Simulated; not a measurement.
# Zn13Co, PBE: a self-consistent calculation at fixed positions

Program: an electronic-structure code (development build), plane waves with its own PAW datasets. The cell is strained, with displaced atoms. It was generated, and needn't be a real material.

## Input

Lengths are in Å, energies in eV and positions fractional. Keys for the starting density, mixing and convergence are left out.

```yaml
crystal:
  lattice:
    - [3.6492, 3.822945, 4.096461]
    - [3.59337, -3.768556, 4.096374]
    - [2.937024, 0.0221, -4.080835]
  atoms:
    - { symbol: Zn, position: [0.407341, 0.758731, 0.314924] }
    - { symbol: Zn, position: [0.215822, 0.640551, 0.687392] }
    - { symbol: Zn, position: [0.603606, 0.22287, 0.696454] }
    - { symbol: Zn, position: [0.776601, 0.37043, 0.326969] }
    - { symbol: Co, position: [0.010261, 0.007483, 0.492097] }
    - { symbol: Zn, position: [0.320632, 0.005153, 0.806068] }
    - { symbol: Zn, position: [0.005645, 0.663279, 0.229382] }
    - { symbol: Zn, position: [0.639408, 0.000178, 0.186631] }
    - { symbol: Zn, position: [0.01195, 0.36622, 0.800358] }
    - { symbol: Zn, position: [0.202421, 0.22344, 0.371687] }
    - { symbol: Zn, position: [0.800805, 0.781275, 0.637971] }
    - { symbol: Zn, position: [0.602134, 0.631289, 0.939719] }
    - { symbol: Zn, position: [0.389812, 0.381455, 0.074231] }
    - { symbol: Zn, position: [0.003296, 0.017341, 0.005116] }
kpoints:
  mp_grid: { grid: [3, 3, 4], shift: [0.0, 0.0, 0.5] }
magnetization:
  spin_polarized: false
scf:
  occupations: { method: fermi_dirac }
  lower_state_search: "off"
hamiltonian:
  pseudopotentials: { kind: paw }
  xc: pbe
basis:
  ecutwfc: 420
```

## Result

- Free energy: -48273.7079 eV per cell, -3448.1220 eV per atom (its zero depends on the PAW datasets)
- Energy extrapolated to zero smearing: -48273.6597 eV per cell
- Valence electrons: 173
- k-points at the start of the run: 18
- Spin: not polarised

Electrons near each atom are the smooth valence density's integral over a sphere (radii in Å: Zn 1.40, Co 1.39). The spheres may overlap, only waves up to 11 Å⁻¹ are summed, and the values aren't ionic charges.

| Atom | Electrons |
|---|---|
| Zn 1 | 11.27 |
| Zn 2 | 11.37 |
| Zn 3 | 11.22 |
| Zn 4 | 11.31 |
| Co 5 | 16.92 |
| Zn 6 | 11.50 |
| Zn 7 | 11.44 |
| Zn 8 | 11.37 |
| Zn 9 | 11.45 |
| Zn 10 | 11.40 |
| Zn 11 | 11.33 |
| Zn 12 | 11.40 |
| Zn 13 | 11.44 |
| Zn 14 | 11.48 |

Long-wave Fourier components of the smooth valence density, as its integral over the cell times exp(-iG·r), in electrons:

| h k l | d, Å | Re | Im |
|---|---|---|---|
| 1 0 0 | 6.220 | 12.6 | -3.71 |
| 0 1 0 | 6.149 | 12.0 | 0.10 |
| 1 1 0 | 5.332 | 8.41 | -1.92 |
| 0 0 1 | 4.903 | -3.97 | -1.09 |
| 0 1 -1 | 4.118 | -10.7 | -1.03 |
| 1 0 -1 | 4.097 | -21.4 | -1.75 |
| 1 1 -1 | 4.088 | -7.32 | 1.67 |
| 1 -1 0 | 3.795 | 11.4 | 0.29 |
| 1 0 1 | 3.644 | -13.8 | 1.69 |
| 0 1 1 | 3.601 | -9.65 | -0.43 |
| 1 1 1 | 3.267 | -4.90 | -1.57 |
| 2 1 0 | 3.234 | 0.38 | -2.15 |
| 1 2 0 | 3.204 | 5.56 | -1.99 |
| 2 0 0 | 3.110 | 11.3 | -6.40 |

This state isn't known to be the ground state.
